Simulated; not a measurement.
# Rh3Sc, PBE with spin-orbit coupling: a self-consistent calculation at fixed positions

Program: an electronic-structure code (development build), plane waves with its own PAW datasets. The cell is a known structure type with other elements put in, at an estimated volume. It was generated, and needn't be a real material.

## Input

Lengths are in Å, energies in eV and positions fractional. Keys for the starting density, mixing and convergence are left out.

```yaml
crystal:
  lattice:
    - [3.89461, 0.0, 0.0]
    - [0.0, 3.89461, 0.0]
    - [0.0, 0.0, 3.89461]
  atoms:
    - { symbol: Rh, position: [0.0, 0.5, 0.5] }
    - { symbol: Rh, position: [0.5, 0.0, 0.5] }
    - { symbol: Rh, position: [0.5, 0.5, 0.0] }
    - { symbol: Sc, position: [0.0, 0.0, 0.0] }
kpoints:
  mp_grid: { grid: [5, 5, 5], shift: [0.0, 0.0, 0.0] }
magnetization:
  noncollinear: true
  spin_orbit: true
scf:
  occupations: { method: fermi_dirac }
hamiltonian:
  pseudopotentials: { kind: paw_fr }
  xc: pbe
basis:
  ecutwfc: 420
```

## Result

- Free energy: -21352.3797 eV per cell, -5338.0949 eV per atom (its zero depends on the PAW datasets)
- Energy extrapolated to zero smearing: -21352.3185 eV per cell
- Valence electrons: 62
- k-points at the start of the run: 10
- Spin: spinor wavefunctions, with every site's spin moment under 0.01 μB

Electrons near each atom are the smooth valence density's integral over a sphere (radii in Å: Rh 1.40, Sc 1.40). The spheres may overlap, only waves up to 11 Å⁻¹ are summed, and the values aren't ionic charges.

| Atom | Electrons |
|---|---|
| Rh 1 | 16.38 |
| Rh 2 | 16.38 |
| Rh 3 | 16.38 |
| Sc 4 | 9.93 |

Long-wave Fourier components of the smooth valence density, as its integral over the cell times exp(-iG·r), in electrons:

| h k l | d, Å | Re | Im |
|---|---|---|---|
| 0 0 1 | 3.895 | -5.08 | 0.00 |
| 0 1 0 | 3.895 | -5.08 | 0.00 |
| 1 0 0 | 3.895 | -5.08 | 0.00 |
| 0 1 1 | 2.754 | -4.04 | 0.00 |
| 0 1 -1 | 2.754 | -4.04 | 0.00 |
| 1 0 1 | 2.754 | -4.04 | 0.00 |
| 1 0 -1 | 2.754 | -4.04 | 0.00 |
| 1 1 0 | 2.754 | -4.04 | 0.00 |
| 1 -1 0 | 2.754 | -4.04 | 0.00 |
| 1 1 1 | 2.249 | 28.3 | 0.00 |
| 1 1 -1 | 2.249 | 28.3 | 0.00 |
| 1 -1 1 | 2.249 | 28.3 | 0.00 |
| 1 -1 -1 | 2.249 | 28.3 | 0.00 |
| 0 0 2 | 1.947 | 23.0 | 0.00 |

This state isn't known to be the ground state.
